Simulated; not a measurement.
# YbGe2Pd2, LDA with spin-orbit coupling: a self-consistent calculation at fixed positions

Program: an electronic-structure code (development build), plane waves with its own PAW datasets. The cell is strained, with displaced atoms. It was generated, and needn't be a real material.

## Input

Lengths are in Å, energies in eV and positions fractional. Keys for the starting density, mixing and convergence are left out.

```yaml
crystal:
  lattice:
    - [0.00102, 4.401694, 0.022978]
    - [4.252659, 0.00102, 0.023839]
    - [2.099014, 2.174536, -5.03042]
  atoms:
    - { symbol: Yb, position: [0.974264, 0.996807, 0.005357] }
    - { symbol: Ge, position: [0.361477, 0.375281, 0.251264] }
    - { symbol: Ge, position: [0.62516, 0.618497, 0.764399] }
    - { symbol: Pd, position: [0.732212, 0.228314, 0.512584] }
    - { symbol: Pd, position: [0.24137, 0.759484, 0.499827] }
kpoints:
  mp_grid: { grid: [5, 5, 4], shift: [0.0, 0.5, 0.5] }
magnetization:
  noncollinear: true
  spin_orbit: true
scf:
  occupations: { method: gaussian, width: 0.0245 }
hamiltonian:
  pseudopotentials: { kind: paw_fr }
  xc: lda
basis:
  ecutwfc: 420
```

## Result

- Free energy: -35704.3214 eV per cell, -7140.8643 eV per atom (its zero depends on the PAW datasets)
- Energy extrapolated to zero smearing: -35704.3206 eV per cell
- Valence electrons: 88
- k-points at the start of the run: 50
- Spin: spinor wavefunctions, with every site's spin moment under 0.01 μB

Electrons near each atom are the smooth valence density's integral over a sphere (radii in Å: Yb 1.40, Ge 1.40, Pd 1.40). The spheres may overlap, only waves up to 11 Å⁻¹ are summed, and the values aren't ionic charges.

| Atom | Electrons |
|---|---|
| Yb 1 | 21.94 |
| Ge 2 | 13.21 |
| Ge 3 | 13.20 |
| Pd 4 | 17.45 |
| Pd 5 | 17.44 |

Long-wave Fourier components of the smooth valence density, as its integral over the cell times exp(-iG·r), in electrons:

| h k l | d, Å | Re | Im |
|---|---|---|---|
| 0 0 1 | 5.053 | -9.12 | 0.46 |
| 1 0 0 | 4.051 | 2.81 | 2.36 |
| 1 0 1 | 4.020 | 1.41 | 2.53 |
| 0 1 0 | 3.935 | 5.53 | 0.17 |
| 0 1 1 | 3.904 | 1.23 | 0.22 |
| 1 1 1 | 3.059 | 12.4 | 0.75 |
| 1 -1 0 | 3.058 | 12.3 | 1.73 |
| 1 0 -1 | 2.689 | 29.2 | 4.32 |
| 1 0 2 | 2.662 | 27.2 | 0.82 |
| 0 1 -1 | 2.655 | 24.1 | 1.40 |
| 1 1 0 | 2.635 | 34.9 | 5.20 |
| 0 1 2 | 2.627 | 27.1 | -1.65 |
| 1 -1 1 | 2.617 | 37.3 | 1.68 |
| 1 -1 -1 | 2.615 | 34.9 | 4.30 |

This state isn't known to be the ground state.
